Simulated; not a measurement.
# S4Fe2Re2, PBE: a self-consistent calculation at fixed positions

Program: an electronic-structure code (development build), plane waves with its own PAW datasets. The cell is a known structure type with other elements put in, at an estimated volume. It was generated, and needn't be a real material.

## Input

Lengths are in Å, energies in eV and positions fractional. Keys for the starting density, mixing and convergence are left out.

```yaml
crystal:
  lattice:
    - [3.84375298, 3.83561572, 0.0]
    - [3.84375298, -3.83561572, 0.0]
    - [3.70051231, 0.0, -4.66554268]
  atoms:
    - { symbol: S, position: [0.998, 0.68, 0.773] }
    - { symbol: S, position: [0.68, 0.998, 0.273] }
    - { symbol: Fe, position: [0.6173, 0.3747, 0.989], spin: 4, spin_axis: [0.75029, 0.27169, -0.6027] }
    - { symbol: Fe, position: [0.3747, 0.6173, 0.489], spin: 4, spin_axis: [-0.29719, 0.39239, 0.87046] }
    - { symbol: S, position: [0.511, 0.275, 0.713] }
    - { symbol: S, position: [0.275, 0.511, 0.213] }
    - { symbol: Re, position: [0.0947, 0.9053, 0.0], spin: 2, spin_axis: [0.75029, 0.27169, -0.6027] }
    - { symbol: Re, position: [0.9053, 0.0947, 0.5], spin: 2, spin_axis: [-0.29719, 0.39239, 0.87046] }
kpoints:
  mp_grid: { grid: [4, 4, 4], shift: [0.0, 0.0, 0.5] }
magnetization:
  noncollinear: true
  spin_orbit: false
scf:
  occupations: { method: fermi_dirac }
hamiltonian:
  pseudopotentials: { kind: paw }
  xc: pbe
basis:
  ecutwfc: 420
```

## Result

- Free energy: -34304.7416 eV per cell, -4288.0927 eV per atom (its zero depends on the PAW datasets)
- Energy extrapolated to zero smearing: -34304.6306 eV per cell
- Valence electrons: 86
- k-points at the start of the run: 20
- Spin: spinor wavefunctions
- Total spin moment of the cell: about (0.6, 0.8, 0.3) μB

Electrons near each atom are the smooth valence density's integral over a sphere (radii in Å: S 1.32, Fe 1.40, Re 1.40). The spheres may overlap, only waves up to 11 Å⁻¹ are summed, and the values aren't ionic charges. The spin moments are the program's own, under a smooth weight round each atom that overlaps its neighbours', so an atom can show some of a neighbour's spin and they needn't add up to the total.

| Atom | Electrons | Spin moment (x, y, z), μB |
|---|---|---|
| S 1 | 5.82 | 0.01, 0.01, 0.01 |
| S 2 | 5.82 | 0.01, 0.01, 0.01 |
| Fe 3 | 16.36 | 0.37, 0.54, 0.21 |
| Fe 4 | 16.36 | 0.36, 0.54, 0.23 |
| S 5 | 5.72 | 0.01, 0.01, 0.00 |
| S 6 | 5.72 | 0.01, 0.01, 0.00 |
| Re 7 | 13.61 | -0.08, -0.11, -0.04 |
| Re 8 | 13.61 | -0.08, -0.11, -0.05 |

Long-wave Fourier components of the smooth valence density, as its integral over the cell times exp(-iG·r), in electrons:

| h k l | d, Å | Re | Im |
|---|---|---|---|
| 0 1 0 | 4.737 | -3.31 | -0.52 |
| 1 0 0 | 4.737 | -3.31 | -0.52 |
| 0 1 1 | 4.649 | 0.73 | -7.00 |
| 1 0 1 | 4.649 | -0.73 | 7.00 |
| 1 -1 0 | 3.836 | 6.44 | 0.00 |
| 1 1 0 | 3.011 | 38.3 | 10.9 |
| 1 -1 1 | 2.963 | 11.0 | -37.2 |
| 1 -1 -1 | 2.963 | -11.0 | -37.2 |
| 1 1 2 | 2.922 | 40.0 | -5.44 |
| 0 1 -1 | 2.724 | -1.78 | -4.59 |
| 1 0 -1 | 2.724 | 1.78 | 4.59 |
| 0 2 1 | 2.714 | -1.30 | 27.0 |
| 2 0 1 | 2.714 | 1.30 | -27.0 |
| 0 1 2 | 2.674 | -3.81 | -1.17 |

This state isn't known to be the ground state.
